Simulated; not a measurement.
# Ag2Cd4Au2, PBE: a self-consistent calculation at fixed positions

Program: an electronic-structure code (development build), plane waves with its own PAW datasets. The cell is strained, with displaced atoms. It was generated, and needn't be a real material.

## Input

Lengths are in Å, energies in eV and positions fractional. Keys for the starting density, mixing and convergence are left out.

```yaml
crystal:
  lattice:
    - [-3.366699, 6.770778, 3.372872]
    - [3.33104, 0.004449, 3.328315]
    - [3.411278, 3.445573, -0.075788]
  atoms:
    - { symbol: Ag, position: [0.006776, 0.025362, 0.013341] }
    - { symbol: Ag, position: [0.504901, 0.522679, 0.998634] }
    - { symbol: Cd, position: [0.115306, 0.322138, 0.235086] }
    - { symbol: Cd, position: [0.655688, 0.891054, 0.231732] }
    - { symbol: Cd, position: [0.386637, 0.114144, 0.749379] }
    - { symbol: Cd, position: [0.876645, 0.631342, 0.750655] }
    - { symbol: Au, position: [0.246907, 0.740739, 0.513363] }
    - { symbol: Au, position: [0.758703, 0.264299, 0.469627] }
kpoints:
  mp_grid: { grid: [3, 5, 5], shift: [0.0, 0.5, 0.5] }
magnetization:
  spin_polarized: false
scf:
  occupations: { method: fermi_dirac }
  lower_state_search: "off"
hamiltonian:
  pseudopotentials: { kind: paw }
  xc: pbe
basis:
  ecutwfc: 420
```

## Result

- Free energy: -74497.9635 eV per cell, -9312.2454 eV per atom (its zero depends on the PAW datasets)
- Energy extrapolated to zero smearing: -74497.9254 eV per cell
- Valence electrons: 156
- k-points at the start of the run: 38
- Spin: not polarised

Electrons near each atom are the smooth valence density's integral over a sphere (radii in Å: Ag 1.40, Cd 1.40, Au 1.40). The spheres may overlap, only waves up to 11 Å⁻¹ are summed, and the values aren't ionic charges.

| Atom | Electrons |
|---|---|
| Ag 1 | 18.14 |
| Ag 2 | 18.00 |
| Cd 3 | 18.85 |
| Cd 4 | 18.75 |
| Cd 5 | 18.72 |
| Cd 6 | 18.76 |
| Au 7 | 17.77 |
| Au 8 | 17.85 |

Long-wave Fourier components of the smooth valence density, as its integral over the cell times exp(-iG·r), in electrons:

| h k l | d, Å | Re | Im |
|---|---|---|---|
| 1 0 0 | 7.816 | 4.05 | 3.74 |
| 1 0 1 | 4.158 | 4.89 | -4.58 |
| 0 1 1 | 4.061 | -6.93 | -5.88 |
| 0 1 0 | 4.054 | 4.35 | -3.21 |
| 0 0 1 | 3.998 | 4.68 | -2.46 |
| 2 0 0 | 3.908 | -0.16 | -0.08 |
| 1 1 1 | 3.880 | -4.93 | -9.17 |
| 1 -1 0 | 3.873 | 4.89 | 2.93 |
| 2 0 1 | 3.414 | -3.99 | 0.64 |
| 1 -1 -1 | 3.379 | -3.87 | 12.5 |
| 1 1 0 | 3.376 | -3.68 | -6.54 |
| 1 0 -1 | 3.161 | -5.73 | 5.16 |
| 2 1 1 | 3.087 | -9.94 | 6.25 |
| 2 -1 0 | 3.083 | 1.93 | 2.83 |

This state isn't known to be the ground state.
